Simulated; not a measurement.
# V2O8Tm2, r2SCAN: a self-consistent calculation at fixed positions

Program: an electronic-structure code (development build), plane waves with its own PAW datasets. The cell is strained, with displaced atoms. It was generated, and needn't be a real material.

## Input

Lengths are in Å, energies in eV and positions fractional. Keys for the starting density, mixing and convergence are left out.

```yaml
crystal:
  lattice:
    - [-3.54466701, 3.48541407, 3.05844878]
    - [3.55533869, -3.56172022, 3.15664955]
    - [3.60220376, 3.61925697, -3.14460088]
  atoms:
    - { symbol: V, position: [0.50613644, 0.49881057, 0.99626594] }
    - { symbol: V, position: [0.27979719, 0.76357969, 0.51009958] }
    - { symbol: O, position: [0.54676231, 0.35225825, 0.21278218] }
    - { symbol: O, position: [0.09130396, 0.38902982, 0.31483822] }
    - { symbol: O, position: [0.15676243, 0.34251003, 0.80327578] }
    - { symbol: O, position: [0.0874222, 0.78347934, 0.67807638] }
    - { symbol: O, position: [0.19502607, 0.89761863, 0.30158367] }
    - { symbol: O, position: [0.65670054, 0.45505605, 0.80511003] }
    - { symbol: O, position: [0.62603964, 0.92760937, 0.70465618] }
    - { symbol: O, position: [0.64936205, 0.84272352, 0.19971463] }
    - { symbol: Tm, position: [0.99502601, 0.00892205, 0.99509587] }
    - { symbol: Tm, position: [0.75018694, 0.25210115, 0.51684817] }
kpoints:
  mp_grid: { grid: [4, 4, 4], shift: [0.5, 0.5, 0.0] }
magnetization:
  spin_polarized: false
scf:
  occupations: { method: fermi_dirac, width: 0.0349 }
  lower_state_search: standard
hamiltonian:
  pseudopotentials: { kind: paw }
  xc: r2scan
basis:
  ecutwfc: 500
```

## Result

- Free energy: -36240.3451 eV per cell, -3020.0288 eV per atom (its zero depends on the PAW datasets)
- Energy extrapolated to zero smearing: -36240.2533 eV per cell
- Valence electrons: 120
- k-points at the start of the run: 32
- Spin: not polarised

Electrons near each atom are the smooth valence density's integral over a sphere (radii in Å: V 1.40, O 0.95, Tm 1.40). The spheres may overlap, only waves up to 11 Å⁻¹ are summed, and the values aren't ionic charges.

| Atom | Electrons |
|---|---|
| V 1 | 15.07 |
| V 2 | 14.74 |
| O 3 | 5.70 |
| O 4 | 5.71 |
| O 5 | 5.81 |
| O 6 | 5.72 |
| O 7 | 5.71 |
| O 8 | 5.83 |
| O 9 | 5.88 |
| O 10 | 5.75 |
| Tm 11 | 20.82 |
| Tm 12 | 20.82 |

Long-wave Fourier components of the smooth valence density, as its integral over the cell times exp(-iG·r), in electrons:

| h k l | d, Å | Re | Im |
|---|---|---|---|
| 0 0 1 | 5.083 | -1.11 | 3.22 |
| 1 -1 0 | 5.001 | 0.77 | 1.82 |
| 0 1 -1 | 4.734 | 3.83 | 4.84 |
| 0 1 0 | 4.701 | 6.96 | -8.26 |
| 1 0 -1 | 4.683 | 9.28 | -5.97 |
| 1 0 0 | 4.621 | 5.57 | 8.68 |
| 1 -1 -1 | 3.578 | 56.7 | 2.95 |
| 1 -1 1 | 3.551 | 55.5 | -0.97 |
| 1 1 -1 | 3.107 | 1.90 | -1.38 |
| 0 1 -2 | 2.870 | 2.63 | -1.37 |
| 1 0 -2 | 2.866 | -0.60 | 1.29 |
| 0 1 1 | 2.848 | 3.49 | 1.72 |
| 1 -2 1 | 2.844 | 1.99 | 4.54 |
| 1 -2 0 | 2.844 | 0.97 | 1.79 |

This state isn't known to be the ground state.
